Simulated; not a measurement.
# In, a composed functional: a self-consistent calculation at fixed positions

Program: an electronic-structure code (development build), plane waves with its own PAW datasets. The system is an isolated atom, molecule or cluster in a periodic box.

## Input

Lengths are in Å, energies in eV and positions fractional. Keys for the starting density, mixing and convergence are left out.

```yaml
crystal:
  lattice:
    - [8.652131, 0.0, 0.0]
    - [0.0, 9.80854, 0.0]
    - [0.0, 0.0, 8.960257]
  atoms:
    - { symbol: In, position: [0.7602, 0.591299, 0.976487] }
kpoints:
  mp_grid: { grid: [1, 1, 1], shift: [0.0, 0.0, 0.0] }
magnetization:
  spin_polarized: false
scf:
  occupations: { method: fermi_dirac }
  lower_state_search: "off"
hamiltonian:
  pseudopotentials: { kind: paw }
  xc: { exchange: pbe, correlation: none }
basis:
  ecutwfc: 420
```

## Result

- Free energy: -5525.3043 eV per cell, -5525.3043 eV per atom (its zero depends on the PAW datasets)
- Energy extrapolated to zero smearing: -5525.1696 eV per cell
- Valence electrons: 13
- k-points at the start of the run: 1
- Spin: not polarised

Electrons near each atom are the smooth valence density's integral over a sphere (radii in Å: In 1.40). The spheres may overlap, only waves up to 11 Å⁻¹ are summed, and the values aren't ionic charges.

| Atom | Electrons |
|---|---|
| In 1 | 11.19 |

Long-wave Fourier components of the smooth valence density, as its integral over the cell times exp(-iG·r), in electrons:

| h k l | d, Å | Re | Im |
|---|---|---|---|
| 0 1 0 | 9.809 | -10.2 | 6.56 |
| 0 0 1 | 8.960 | 11.8 | 1.76 |
| 1 0 0 | 8.652 | 0.76 | 11.9 |
| 0 1 1 | 6.615 | -10.2 | 4.64 |
| 0 1 -1 | 6.615 | -8.43 | 7.41 |
| 1 1 0 | 6.489 | -6.66 | -8.98 |
| 1 -1 0 | 6.489 | 5.45 | -9.76 |
| 1 0 1 | 6.224 | -0.93 | 11.0 |
| 1 0 -1 | 6.224 | 2.33 | 10.8 |
| 1 1 1 | 5.255 | -4.92 | -9.22 |
| 1 1 -1 | 5.255 | -7.39 | -7.39 |
| 1 -1 1 | 5.255 | 6.39 | -8.27 |
| 1 -1 -1 | 5.255 | 3.70 | -9.77 |
| 0 2 0 | 4.904 | 4.16 | -9.22 |

This state isn't known to be the ground state.
